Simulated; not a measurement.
# ErSb, PBE: a self-consistent calculation at fixed positions

Program: an electronic-structure code (development build), plane waves with its own PAW datasets. The cell is strained, with displaced atoms. It was generated, and needn't be a real material.

## Input

Lengths are in Å, energies in eV and positions fractional. Keys for the starting density, mixing and convergence are left out.

```yaml
crystal:
  lattice:
    - [-0.004157, 2.998501, 3.027982]
    - [2.951701, -0.007108, 3.030932]
    - [2.922914, 2.972664, 0.02168]
  atoms:
    - { symbol: Er, position: [0.027713, 0.002035, 0.03663] }
    - { symbol: Sb, position: [0.461617, 0.542089, 0.480795] }
kpoints:
  mp_grid: { grid: [5, 5, 5], shift: [0.5, 0.0, 0.5] }
magnetization:
  spin_polarized: false
scf:
  occupations: { method: fermi_dirac }
  lower_state_search: "off"
hamiltonian:
  pseudopotentials: { kind: paw }
  xc: pbe
basis:
  ecutwfc: 420
```

## Result

- Free energy: -18571.7631 eV per cell, -9285.8815 eV per atom (its zero depends on the PAW datasets)
- Energy extrapolated to zero smearing: -18571.4978 eV per cell
- Valence electrons: 37
- k-points at the start of the run: 63
- Spin: not polarised

Electrons near each atom are the smooth valence density's integral over a sphere (radii in Å: Er 1.40, Sb 1.40). The spheres may overlap, only waves up to 11 Å⁻¹ are summed, and the values aren't ionic charges.

| Atom | Electrons |
|---|---|
| Er 1 | 20.13 |
| Sb 2 | 13.40 |

Long-wave Fourier components of the smooth valence density, as its integral over the cell times exp(-iG·r), in electrons:

| h k l | d, Å | Re | Im |
|---|---|---|---|
| 0 1 0 | 3.458 | 6.18 | 2.42 |
| 1 0 0 | 3.454 | 5.88 | -5.14 |
| 1 1 1 | 3.447 | 4.51 | -7.38 |
| 0 0 1 | 3.414 | 5.47 | -4.79 |
| 1 1 0 | 3.018 | 23.3 | -2.92 |
| 1 0 1 | 2.989 | 21.6 | -2.52 |
| 0 1 1 | 2.939 | 22.5 | -4.69 |
| 2 1 1 | 2.131 | 15.0 | -4.04 |
| 0 1 -1 | 2.117 | 16.4 | 0.02 |
| 1 2 1 | 2.115 | 16.0 | -5.58 |
| 1 -1 0 | 2.107 | 16.1 | 1.24 |
| 1 0 -1 | 2.097 | 16.9 | 1.34 |
| 1 1 2 | 2.084 | 14.5 | -5.15 |
| 2 2 1 | 1.819 | 2.38 | -5.61 |

This state isn't known to be the ground state.
